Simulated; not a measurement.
# BaMoP2O8, a composed functional +U: a self-consistent calculation at fixed positions

Program: an electronic-structure code (development build), plane waves with its own PAW datasets. The cell is strained, with displaced atoms. It was generated, and needn't be a real material.

## Input

Lengths are in Å, energies in eV and positions fractional. Keys for the starting density, mixing and convergence are left out.

```yaml
crystal:
  lattice:
    - [4.160221, 2.671334, -0.002244]
    - [4.170601, -2.687488, 0.00095]
    - [0.661768, 0.003435, -7.928981]
  atoms:
    - { symbol: Ba, position: [0.994734, 0.981975, 0.00074] }
    - { symbol: Mo, position: [0.998989, 0.981674, 0.503297] }
    - { symbol: P, position: [0.624487, 0.630185, 0.720681] }
    - { symbol: P, position: [0.37324, 0.377925, 0.285851] }
    - { symbol: O, position: [0.282122, 0.76436, 0.69245] }
    - { symbol: O, position: [0.241312, 0.704761, 0.322258] }
    - { symbol: O, position: [0.707462, 0.239291, 0.310953] }
    - { symbol: O, position: [0.764388, 0.281218, 0.685462] }
    - { symbol: O, position: [0.774122, 0.761707, 0.561968] }
    - { symbol: O, position: [0.220072, 0.235987, 0.431646] }
    - { symbol: O, position: [0.684678, 0.687416, 0.885165] }
    - { symbol: O, position: [0.306315, 0.323908, 0.116048] }
kpoints:
  mp_grid: { grid: [4, 4, 3], shift: [0.0, 0.5, 0.0] }
magnetization:
  spin_polarized: false
scf:
  occupations: { method: fermi_dirac, width: 0.0457 }
  lower_state_search: "off"
hamiltonian:
  pseudopotentials: { kind: paw }
  xc:
    exchange: { pbe: { weight: 1.0, kappa: 1.022, mu: 0.2105 } }
    correlation: pbesol
  hubbard:
    projectors: all-electron-ortho-atomic
    sites: [{ species: Mo, l: d, u_eff: 2.33 }]
basis:
  ecutwfc: 420
```

## Result

- Free energy: -16986.3664 eV per cell, -1415.5305 eV per atom (its zero depends on the PAW datasets)
- Energy extrapolated to zero smearing: -16986.3662 eV per cell
- Valence electrons: 82
- k-points at the start of the run: 24
- Spin: not polarised

Electrons near each atom are the smooth valence density's integral over a sphere (radii in Å: Ba 1.40, Mo 1.40, P 1.39, O 0.95). The spheres may overlap, only waves up to 11 Å⁻¹ are summed, and the values aren't ionic charges.

| Atom | Electrons |
|---|---|
| Ba 1 | 7.30 |
| Mo 2 | 12.99 |
| P 3 | 9.32 |
| P 4 | 9.90 |
| O 5 | 5.91 |
| O 6 | 5.98 |
| O 7 | 5.93 |
| O 8 | 5.86 |
| O 9 | 5.88 |
| O 10 | 5.85 |
| O 11 | 5.98 |
| O 12 | 5.92 |

Eigenvalues of the Hubbard occupation matrices (for one spin):

- Mo 2 4d: 0.23 0.25 0.29 0.34 0.98

Long-wave Fourier components of the smooth valence density, as its integral over the cell times exp(-iG·r), in electrons:

| h k l | d, Å | Re | Im |
|---|---|---|---|
| 0 0 1 | 7.929 | -17.0 | 0.12 |
| 0 1 0 | 4.510 | 6.63 | 1.84 |
| 1 0 0 | 4.494 | 8.10 | -0.01 |
| 1 1 0 | 4.151 | 17.6 | 2.27 |
| 0 1 1 | 3.997 | -21.1 | 0.51 |
| 1 0 1 | 3.990 | -21.4 | 0.54 |
| 0 0 2 | 3.964 | 3.95 | 0.54 |
| 0 1 -1 | 3.848 | 7.18 | -1.36 |
| 1 0 -1 | 3.835 | 6.07 | -0.16 |
| 1 1 1 | 3.810 | 5.97 | -0.02 |
| 1 1 -1 | 3.558 | -21.3 | -1.03 |
| 0 1 2 | 3.045 | 12.5 | 1.29 |
| 1 0 2 | 3.043 | 14.5 | -0.54 |
| 1 1 2 | 2.994 | -4.61 | 0.97 |

This state isn't known to be the ground state.
